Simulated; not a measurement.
# CuO2Ca2Br2, PBE +U: a self-consistent calculation at fixed positions

Program: an electronic-structure code (development build), plane waves with its own PAW datasets. The cell is a known structure type with other elements put in, then strained and with its atoms displaced. It was generated, and needn't be a real material.

## Input

Lengths are in Å, energies in eV and positions fractional. Keys for the starting density, mixing and convergence are left out.

```yaml
crystal:
  lattice:
    - [-0.000706, 4.103953, -0.076833]
    - [3.986298, -0.000706, -0.00878]
    - [2.009802, 2.20043, -7.731015]
  atoms:
    - { symbol: Cu, position: [0.028912, 0.986056, 0.995437], spin: 1.0 }
    - { symbol: O, position: [0.486682, 0.003638, 0.007473], spin: 0.6 }
    - { symbol: O, position: [0.004442, 0.532883, 0.994807], spin: 0.6 }
    - { symbol: Ca, position: [0.349966, 0.363975, 0.214195], spin: 0.6 }
    - { symbol: Ca, position: [0.600642, 0.589801, 0.790478], spin: 0.6 }
    - { symbol: Br, position: [0.215139, 0.161168, 0.646738], spin: 0.6 }
    - { symbol: Br, position: [0.814518, 0.820677, 0.369919], spin: 0.6 }
kpoints:
  mp_grid: { grid: [5, 5, 3], shift: [0.5, 0.5, 0.5] }
magnetization:
  spin_polarized: true
scf:
  occupations: { method: fermi_dirac }
  lower_state_search: "off"
hamiltonian:
  pseudopotentials: { kind: paw }
  xc: pbe
  hubbard:
    projectors: all-electron-ortho-atomic
    sites: [{ species: Cu, l: d, u_eff: 2.6 }]
basis:
  ecutwfc: 420
```

## Result

- Free energy: -16967.0594 eV per cell, -2423.8656 eV per atom (its zero depends on the PAW datasets)
- Valence electrons: 65
- Spin: collinear
- Total spin moment of the cell: about 0.3 μB

Electrons near each atom are the smooth valence density's integral over a sphere (radii in Å: Cu 1.40, O 0.95, Ca 1.40, Br 1.40). The spheres may overlap, only waves up to 11 Å⁻¹ are summed, and the values aren't ionic charges. The spin moments are the program's own, from other spheres that don't overlap.

| Atom | Electrons | Spin moment, μB |
|---|---|---|
| Cu 1 | 19.07 | 0.16 |
| O 2 | 5.61 | 0.03 |
| O 3 | 5.63 | 0.03 |
| Ca 4 | 8.40 | 0.00 |
| Ca 5 | 8.41 | 0.00 |
| Br 6 | 6.17 | 0.01 |
| Br 7 | 6.15 | 0.01 |

Eigenvalues of the Hubbard occupation matrices (spin up; spin down):

- Cu 1 3d: 0.85 0.98 0.99 1.00 1.00; 0.71 0.97 0.99 1.00 1.00

Long-wave Fourier components of the smooth valence density, as its integral over the cell times exp(-iG·r), in electrons:

| h k l | d, Å | Re | Im |
|---|---|---|---|
| 0 0 1 | 7.684 | 26.0 | 0.79 |
| 1 0 1 | 4.001 | 8.79 | -4.95 |
| 1 0 0 | 3.926 | 8.89 | -5.21 |
| 0 1 1 | 3.863 | 8.04 | 0.94 |
| 0 1 0 | 3.854 | 9.87 | 1.08 |
| 0 0 2 | 3.842 | 12.9 | 1.26 |
| 1 0 2 | 3.263 | 11.9 | 0.15 |
| 0 1 2 | 3.153 | 12.9 | 3.03 |
| 1 0 -1 | 3.144 | 14.6 | -2.69 |
| 0 1 -1 | 3.139 | 13.9 | 2.26 |
| 1 -1 0 | 2.859 | 20.8 | -5.69 |
| 1 1 1 | 2.858 | 20.9 | 2.42 |
| 1 1 2 | 2.705 | 6.62 | 1.84 |
| 1 -1 1 | 2.700 | 6.11 | -3.99 |

This state isn't known to be the ground state.
